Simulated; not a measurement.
# Cl4Nb2S4, a composed functional: a self-consistent calculation at fixed positions

Program: an electronic-structure code (development build), plane waves with its own PAW datasets. The cell is strained, with displaced atoms. It was generated, and needn't be a real material.

## Input

Lengths are in Å, energies in eV and positions fractional. Keys for the starting density, mixing and convergence are left out.

```yaml
crystal:
  lattice:
    - [6.207397, -0.167905, -0.102357]
    - [3.252013, -5.527249, -0.120087]
    - [2.479886, -0.141937, -6.108549]
  atoms:
    - { symbol: Cl, position: [0.430902, 0.583541, 0.229619] }
    - { symbol: Cl, position: [0.995314, 0.587701, 0.755247] }
    - { symbol: Cl, position: [0.566315, 0.424126, 0.770939] }
    - { symbol: Cl, position: [0.011137, 0.413698, 0.232167] }
    - { symbol: Nb, position: [0.136269, 0.736122, 0.996754] }
    - { symbol: Nb, position: [0.866316, 0.252248, 0.005567] }
    - { symbol: S, position: [0.84683, 0.994414, 0.326923] }
    - { symbol: S, position: [0.131765, 0.004538, 0.680396] }
    - { symbol: S, position: [0.674875, 0.991497, 0.13855] }
    - { symbol: S, position: [0.341458, 0.996983, 0.859098] }
kpoints:
  mp_grid: { grid: [4, 4, 3], shift: [0.5, 0.0, 0.5] }
magnetization:
  spin_polarized: false
scf:
  occupations: { method: fermi_dirac }
  lower_state_search: "off"
hamiltonian:
  pseudopotentials: { kind: paw }
  xc: { exchange: r2scan, correlation: pbesol }
basis:
  ecutwfc: 500
```

## Result

- Free energy: -17133.5296 eV per cell, -1713.3530 eV per atom (its zero depends on the PAW datasets)
- Energy extrapolated to zero smearing: -17133.5295 eV per cell
- Valence electrons: 78
- k-points at the start of the run: 24
- Spin: not polarised

Electrons near each atom are the smooth valence density's integral over a sphere (radii in Å: Cl 1.28, Nb 1.40, S 1.32). The spheres may overlap, only waves up to 11 Å⁻¹ are summed, and the values aren't ionic charges.

| Atom | Electrons |
|---|---|
| Cl 1 | 6.35 |
| Cl 2 | 6.28 |
| Cl 3 | 6.36 |
| Cl 4 | 6.30 |
| Nb 5 | 11.65 |
| Nb 6 | 11.62 |
| S 7 | 5.74 |
| S 8 | 5.62 |
| S 9 | 5.85 |
| S 10 | 5.62 |

Long-wave Fourier components of the smooth valence density, as the integral over the cell of the density times exp(-iG·r), in electrons:

| h k l | d, Å | Re | Im |
|---|---|---|---|
| 0 0 1 | 6.066 | 25.7 | 0.03 |
| 0 1 0 | 5.436 | -2.32 | 0.62 |
| 1 1 0 | 5.142 | 16.4 | 0.93 |
| 1 0 0 | 4.972 | 15.1 | 0.15 |
| 1 1 1 | 4.895 | 15.3 | 0.34 |
| 1 0 1 | 4.672 | 14.3 | -0.20 |
| 0 1 1 | 4.098 | -1.46 | -0.07 |
| 0 1 -1 | 4.000 | -0.23 | -0.01 |
| 1 1 -1 | 3.366 | 4.27 | -0.24 |
| 1 0 -1 | 3.344 | 1.26 | -0.21 |
| 1 1 2 | 3.162 | 8.18 | 0.48 |
| 1 2 0 | 3.118 | -12.1 | -0.34 |
| 2 1 1 | 3.089 | 6.96 | 1.19 |
| 1 2 1 | 3.081 | 3.94 | -0.46 |

This state isn't known to be the ground state.
